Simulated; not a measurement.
# Ir2LiO6Ag3, revPBE: a self-consistent calculation at fixed positions

Program: an electronic-structure code (development build), plane waves with its own PAW datasets. The cell is strained, with displaced atoms. It was generated, and needn't be a real material.

## Input

Lengths are in Å, energies in eV and positions fractional. Keys for the starting density, mixing and convergence are left out.

```yaml
crystal:
  lattice:
    - [2.599005, 4.570166, 0.012832]
    - [2.691846, -4.623807, -0.084405]
    - [1.885574, -0.084667, -6.362974]
  atoms:
    - { symbol: Ir, position: [0.354571, 0.615352, 0.991135], spin: 1.0 }
    - { symbol: Ir, position: [0.728912, 0.40237, 0.988236], spin: 1.0 }
    - { symbol: Li, position: [0.978106, 0.937085, 0.974768], spin: 0.0 }
    - { symbol: O, position: [0.495425, 0.396993, 0.810147], spin: 0.0 }
    - { symbol: O, position: [0.615325, 0.58633, 0.204454], spin: 0.0 }
    - { symbol: O, position: [0.75138, 0.044792, 0.840383], spin: 0.0 }
    - { symbol: O, position: [0.880337, 0.225881, 0.244255], spin: 0.0 }
    - { symbol: O, position: [0.296982, 0.902911, 0.165469], spin: 0.0 }
    - { symbol: O, position: [0.062493, 0.712389, 0.797607], spin: 0.0 }
    - { symbol: Ag, position: [0.823007, 0.201119, 0.500969], spin: 0.0 }
    - { symbol: Ag, position: [0.109673, 0.821082, 0.526078], spin: 0.0 }
    - { symbol: Ag, position: [0.509236, 0.520681, 0.508039], spin: 0.0 }
kpoints:
  mp_grid: { grid: [4, 4, 3], shift: [0.5, 0.5, 0.0] }
magnetization:
  spin_polarized: true
scf:
  occupations: { method: fermi_dirac }
hamiltonian:
  pseudopotentials: { kind: paw }
  xc: revpbe
basis:
  ecutwfc: 420
```

## Result

- Free energy: -50280.6324 eV per cell, -4190.0527 eV per atom (its zero depends on the PAW datasets)
- Energy extrapolated to zero smearing: -50280.5027 eV per cell
- Valence electrons: 130
- k-points at the start of the run: 24
- Spin: collinear, with every site's spin moment under 0.01 μB

Electrons near each atom are the smooth valence density's integral over a sphere (radii in Å: Ir 1.40, Li 1.40, O 0.95, Ag 1.40). The spheres may overlap, only waves up to 11 Å⁻¹ are summed, and the values aren't ionic charges.

| Atom | Electrons |
|---|---|
| Ir 1 | 15.78 |
| Ir 2 | 16.64 |
| Li 3 | 3.73 |
| O 4 | 5.82 |
| O 5 | 5.66 |
| O 6 | 5.58 |
| O 7 | 5.79 |
| O 8 | 5.49 |
| O 9 | 5.95 |
| Ag 10 | 18.86 |
| Ag 11 | 18.58 |
| Ag 12 | 18.35 |

Long-wave Fourier components of the smooth valence density, as its integral over the cell times exp(-iG·r), in electrons:

| h k l | d, Å | Re | Im |
|---|---|---|---|
| 0 0 1 | 6.336 | -7.60 | 5.43 |
| 1 -1 0 | 4.596 | -6.34 | -4.40 |
| 0 1 0 | 4.452 | -21.7 | 4.34 |
| 1 0 0 | 4.403 | -5.92 | 12.9 |
| 0 1 1 | 4.222 | -14.7 | 1.00 |
| 1 0 1 | 4.129 | -11.2 | 0.49 |
| 1 -1 -1 | 3.757 | -10.9 | 0.94 |
| 1 -1 1 | 3.684 | -0.11 | 3.66 |
| 1 0 -1 | 3.256 | -11.7 | -3.17 |
| 0 1 -1 | 3.251 | -6.93 | 3.66 |
| 0 0 2 | 3.168 | 41.2 | 0.57 |
| 0 1 2 | 2.994 | -7.57 | -0.25 |
| 1 0 2 | 2.942 | -10.9 | 2.51 |
| 1 -2 0 | 2.635 | -34.5 | -6.14 |

This state isn't known to be the ground state.
